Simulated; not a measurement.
# O6Ba2DyRu, PBE +U: a self-consistent calculation at fixed positions

Program: an electronic-structure code (development build), plane waves with its own PAW datasets. The cell is a known structure type with other elements put in, at an estimated volume. It was generated, and needn't be a real material.

## Input

Lengths are in Å, energies in eV and positions fractional. Keys for the starting density, mixing and convergence are left out.

```yaml
crystal:
  lattice:
    - [0.0, 4.124427, 4.124427]
    - [4.124427, 0.0, 4.124427]
    - [4.124427, 4.124427, 0.0]
  symmetry: { detect: false, time_reversal: true }
  atoms:
    - { symbol: O, position: [0.7343, 0.2657, 0.2657] }
    - { symbol: O, position: [0.2657, 0.7343, 0.2657] }
    - { symbol: O, position: [0.2657, 0.7343, 0.7343] }
    - { symbol: O, position: [0.7343, 0.2657, 0.7343] }
    - { symbol: O, position: [0.2657, 0.2657, 0.7343] }
    - { symbol: O, position: [0.7343, 0.7343, 0.2657] }
    - { symbol: Ba, position: [0.25, 0.25, 0.25] }
    - { symbol: Ba, position: [0.75, 0.75, 0.75] }
    - { symbol: Dy, position: [0.0, 0.0, 0.0], spin: 5.0 }
    - { symbol: Ru, position: [0.5, 0.5, 0.5], spin: -2.0 }
kpoints:
  mp_grid: { grid: [4, 4, 4], shift: [0.0, 0.0, 0.0] }
magnetization:
  spin_polarized: true
scf:
  occupations: { method: cold, width: 0.0343 }
hamiltonian:
  pseudopotentials: { kind: paw }
  xc: pbe
  hubbard:
    sites: [{ species: Dy, l: f, u_eff: 4.16 }]
    projectors: all-electron-ortho-atomic
basis:
  ecutwfc: 420
```

## Result

- Free energy: -31796.3972 eV per cell, -3179.6397 eV per atom (its zero depends on the PAW datasets)
- Energy extrapolated to zero smearing: -31796.3972 eV per cell
- Valence electrons: 92
- k-points at the start of the run: 36
- Spin: collinear
- Total spin moment of the cell: about 2.0 μB

Electrons near each atom are the smooth valence density's integral over a sphere (radii in Å: O 0.95, Ba 1.40, Dy 1.40, Ru 1.40). The spheres may overlap, only waves up to 11 Å⁻¹ are summed, and the values aren't ionic charges. The spin moments are the program's own, from other spheres that don't overlap.

| Atom | Electrons | Spin moment, μB |
|---|---|---|
| O 1 | 5.72 | -0.12 |
| O 2 | 5.72 | -0.12 |
| O 3 | 5.72 | -0.12 |
| O 4 | 5.72 | -0.12 |
| O 5 | 5.72 | -0.12 |
| O 6 | 5.72 | -0.12 |
| Ba 7 | 7.39 | -0.02 |
| Ba 8 | 7.39 | -0.02 |
| Dy 9 | 18.19 | 4.85 |
| Ru 10 | 16.07 | -1.45 |

Eigenvalues of the Hubbard occupation matrices (spin up; spin down):

- Dy 9 4f: 1.00 1.00 1.00 1.00 1.00 1.00 1.00; 0.01 0.01 0.01 0.03 0.03 1.00 1.00

Long-wave Fourier components of the smooth valence density, as its integral over the cell times exp(-iG·r), in electrons:

| h k l | d, Å | Re | Im |
|---|---|---|---|
| 0 0 1 | 4.763 | 0.27 | 0.00 |
| 0 1 0 | 4.763 | 0.27 | 0.00 |
| 1 0 0 | 4.763 | 0.27 | 0.00 |
| 1 1 1 | 4.763 | 0.27 | 0.00 |
| 0 1 1 | 4.124 | 26.7 | 0.00 |
| 1 0 1 | 4.124 | 26.7 | 0.00 |
| 1 1 0 | 4.124 | 26.7 | 0.00 |
| 0 1 -1 | 2.916 | 19.4 | 0.00 |
| 1 0 -1 | 2.916 | 19.4 | 0.00 |
| 1 1 2 | 2.916 | 19.4 | 0.00 |
| 1 -1 0 | 2.916 | 19.4 | 0.00 |
| 1 2 1 | 2.916 | 19.4 | 0.00 |
| 2 1 1 | 2.916 | 19.4 | 0.00 |
| 0 1 2 | 2.487 | 3.77 | 0.00 |

This state isn't known to be the ground state. An open f shell has many self-consistent states, and a run often ends in a higher one.
